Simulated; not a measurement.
# Na4CuAs2, r2SCAN: a self-consistent calculation at fixed positions

Program: an electronic-structure code (development build), plane waves with its own PAW datasets. The cell is a known structure type with other elements put in, at an estimated volume. It was generated, and needn't be a real material.

## Input

Lengths are in Å, energies in eV and positions fractional. Keys for the starting density, mixing and convergence are left out.

```yaml
crystal:
  lattice:
    - [4.989976, 0.0, 0.0]
    - [-2.494988, 4.321451, 0.0]
    - [0.0, -2.880964, 8.451802]
  atoms:
    - { symbol: Na, position: [0.2075, 0.415, 0.6225] }
    - { symbol: Na, position: [0.7925, 0.585, 0.3775] }
    - { symbol: Cu, position: [0.0, 0.0, 0.0] }
    - { symbol: As, position: [0.0933, 0.1866, 0.2799] }
    - { symbol: As, position: [0.9067, 0.8134, 0.7201] }
    - { symbol: Na, position: [0.4019, 0.8038, 0.2057] }
    - { symbol: Na, position: [0.5981, 0.1962, 0.7943] }
kpoints:
  mp_grid: { grid: [4, 5, 2], shift: [0.5, 0.0, 0.5] }
magnetization:
  spin_polarized: false
scf:
  occupations: { method: fermi_dirac }
  lower_state_search: "off"
hamiltonian:
  pseudopotentials: { kind: paw }
  xc: r2scan
basis:
  ecutwfc: 500
```

## Result

- Free energy: -22317.4463 eV per cell, -3188.2066 eV per atom (its zero depends on the PAW datasets)
- Energy extrapolated to zero smearing: -22317.3851 eV per cell
- Valence electrons: 85
- k-points at the start of the run: 20
- Spin: not polarised

Electrons near each atom are the smooth valence density's integral over a sphere (radii in Å: Na 1.40, Cu 1.40, As 1.40). The spheres may overlap, only waves up to 11 Å⁻¹ are summed, and the values aren't ionic charges.

| Atom | Electrons |
|---|---|
| Na 1 | 8.30 |
| Na 2 | 8.30 |
| Cu 3 | 18.41 |
| As 4 | 14.08 |
| As 5 | 14.08 |
| Na 6 | 8.26 |
| Na 7 | 8.26 |

Long-wave Fourier components of the smooth valence density, as its integral over the cell times exp(-iG·r), in electrons:

| h k l | d, Å | Re | Im |
|---|---|---|---|
| 0 0 1 | 8.452 | 5.42 | 0.00 |
| 0 1 -1 | 4.260 | 28.7 | 0.00 |
| 1 0 0 | 4.260 | 28.7 | 0.00 |
| 1 -1 0 | 4.260 | 28.6 | 0.00 |
| 0 0 2 | 4.226 | -18.5 | 0.00 |
| 0 1 0 | 4.090 | 17.8 | 0.00 |
| 1 0 -1 | 4.090 | 17.8 | 0.00 |
| 1 -1 1 | 4.090 | 17.8 | 0.00 |
| 0 1 -2 | 3.571 | -4.34 | 0.00 |
| 1 0 1 | 3.571 | -4.34 | 0.00 |
| 1 -1 -1 | 3.571 | -4.34 | 0.00 |
| 0 1 1 | 3.289 | 21.3 | 0.00 |
| 1 0 -2 | 3.289 | 21.3 | 0.00 |
| 1 -1 2 | 3.289 | 21.3 | 0.00 |

This state isn't known to be the ground state.
